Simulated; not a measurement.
# O6B2In2, r2SCAN: a self-consistent calculation at fixed positions

Program: an electronic-structure code (development build), plane waves with its own PAW datasets. The cell is a known structure type with other elements put in, then strained and with its atoms displaced. It was generated, and needn't be a real material.

## Input

Lengths are in Å, energies in eV and positions fractional. Keys for the starting density, mixing and convergence are left out.

```yaml
crystal:
  lattice:
    - [1.562632, 2.763082, 0.058246]
    - [-1.563434, 2.763545, 0.033855]
    - [0.088714, 0.193406, 11.39251]
  atoms:
    - { symbol: O, position: [0.330922, 0.302051, 0.090843] }
    - { symbol: O, position: [0.65308, 0.696416, 0.592813] }
    - { symbol: O, position: [0.31807, 0.338369, 0.415284] }
    - { symbol: O, position: [0.695434, 0.657637, 0.926588] }
    - { symbol: O, position: [0.007898, 0.025844, 0.24862] }
    - { symbol: O, position: [0.981561, 0.970154, 0.746741] }
    - { symbol: B, position: [0.341895, 0.297331, 0.24604] }
    - { symbol: B, position: [0.658373, 0.662533, 0.746703] }
    - { symbol: In, position: [0.993731, 0.016155, 0.999908] }
    - { symbol: In, position: [0.018933, 0.9838, 0.509667] }
kpoints:
  mp_grid: { grid: [7, 7, 2], shift: [0.0, 0.0, 0.0] }
magnetization:
  spin_polarized: false
scf:
  occupations: { method: fermi_dirac }
  lower_state_search: "off"
hamiltonian:
  pseudopotentials: { kind: paw }
  xc: r2scan
basis:
  ecutwfc: 500
```

## Result

- Free energy: -14943.9804 eV per cell, -1494.3980 eV per atom (its zero depends on the PAW datasets)
- Energy extrapolated to zero smearing: -14943.9803 eV per cell
- Valence electrons: 68
- k-points at the start of the run: 50
- Spin: not polarised

Electrons near each atom are the smooth valence density's integral over a sphere (radii in Å: O 0.95, B 1.15, In 1.40). The spheres may overlap, only waves up to 11 Å⁻¹ are summed, and the values aren't ionic charges.

| Atom | Electrons |
|---|---|
| O 1 | 5.84 |
| O 2 | 5.87 |
| O 3 | 5.78 |
| O 4 | 5.86 |
| O 5 | 5.67 |
| O 6 | 5.65 |
| B 7 | 2.50 |
| B 8 | 2.44 |
| In 9 | 12.26 |
| In 10 | 12.07 |

Long-wave Fourier components of the smooth valence density, as the integral over the cell of the density times exp(-iG·r), in electrons:

| h k l | d, Å | Re | Im |
|---|---|---|---|
| 0 0 1 | 11.387 | 0.22 | 0.39 |
| 0 0 2 | 5.693 | 16.7 | -2.65 |
| 0 0 3 | 3.796 | 1.57 | 1.50 |
| 0 0 4 | 2.847 | 15.0 | 0.41 |
| 1 1 0 | 2.762 | 11.0 | -0.48 |
| 0 1 0 | 2.721 | 14.1 | -0.03 |
| 1 0 0 | 2.720 | 13.6 | -0.33 |
| 1 1 1 | 2.705 | 5.52 | -0.16 |
| 1 1 -1 | 2.664 | -6.68 | -1.54 |
| 1 0 1 | 2.663 | -9.05 | 2.29 |
| 0 1 1 | 2.648 | -10.8 | -1.57 |
| 0 1 -1 | 2.645 | 10.4 | -2.10 |
| 1 0 -1 | 2.627 | 9.93 | 1.46 |
| 1 1 2 | 2.519 | 0.77 | -1.32 |

This state isn't known to be the ground state.
